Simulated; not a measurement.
# Au2LuSi2, r2SCAN: a self-consistent calculation at fixed positions

Program: an electronic-structure code (development build), plane waves with its own PAW datasets. The cell is a known structure type with other elements put in, at an estimated volume. It was generated, and needn't be a real material.

## Input

Lengths are in Å, energies in eV and positions fractional. Keys for the starting density, mixing and convergence are left out.

```yaml
crystal:
  lattice:
    - [0.0, 4.304886, 0.0]
    - [4.304886, 0.0, 0.0]
    - [2.152443, 2.152443, -5.178936]
  atoms:
    - { symbol: Au, position: [0.75, 0.25, 0.5] }
    - { symbol: Au, position: [0.25, 0.75, 0.5] }
    - { symbol: Lu, position: [0.0, 0.0, 0.0] }
    - { symbol: Si, position: [0.3881, 0.3881, 0.2238] }
    - { symbol: Si, position: [0.6119, 0.6119, 0.7762] }
kpoints:
  mp_grid: { grid: [5, 5, 4], shift: [0.0, 0.0, 0.0] }
magnetization:
  spin_polarized: false
scf:
  occupations: { method: fermi_dirac }
  lower_state_search: "off"
hamiltonian:
  pseudopotentials: { kind: paw }
  xc: r2scan
basis:
  ecutwfc: 500
```

## Result

- Free energy: -42351.1365 eV per cell, -8470.2273 eV per atom (its zero depends on the PAW datasets)
- Energy extrapolated to zero smearing: -42351.1166 eV per cell
- Valence electrons: 71
- k-points at the start of the run: 33
- Spin: not polarised

Electrons near each atom are the smooth valence density's integral over a sphere (radii in Å: Au 1.40, Lu 1.40, Si 1.40). The spheres may overlap, only waves up to 11 Å⁻¹ are summed, and the values aren't ionic charges.

| Atom | Electrons |
|---|---|
| Au 1 | 18.02 |
| Au 2 | 18.02 |
| Lu 3 | 22.66 |
| Si 4 | 3.52 |
| Si 5 | 3.52 |

Long-wave Fourier components of the smooth valence density, as its integral over the cell times exp(-iG·r), in electrons:

| h k l | d, Å | Re | Im |
|---|---|---|---|
| 0 0 1 | 5.179 | -9.66 | 0.00 |
| 0 1 0 | 3.975 | 16.6 | 0.00 |
| 0 1 1 | 3.975 | 16.6 | 0.00 |
| 1 0 0 | 3.975 | 16.6 | 0.00 |
| 1 0 1 | 3.975 | 16.6 | 0.00 |
| 1 1 1 | 3.044 | -4.36 | 0.00 |
| 1 -1 0 | 3.044 | -4.36 | 0.00 |
| 0 1 2 | 2.693 | 16.7 | 0.00 |
| 0 1 -1 | 2.693 | 16.7 | 0.00 |
| 1 0 2 | 2.693 | 16.7 | 0.00 |
| 1 0 -1 | 2.693 | 16.7 | 0.00 |
| 1 1 0 | 2.624 | 36.5 | 0.00 |
| 1 1 2 | 2.624 | 36.5 | 0.00 |
| 1 -1 1 | 2.624 | 36.5 | 0.00 |

This state isn't known to be the ground state.
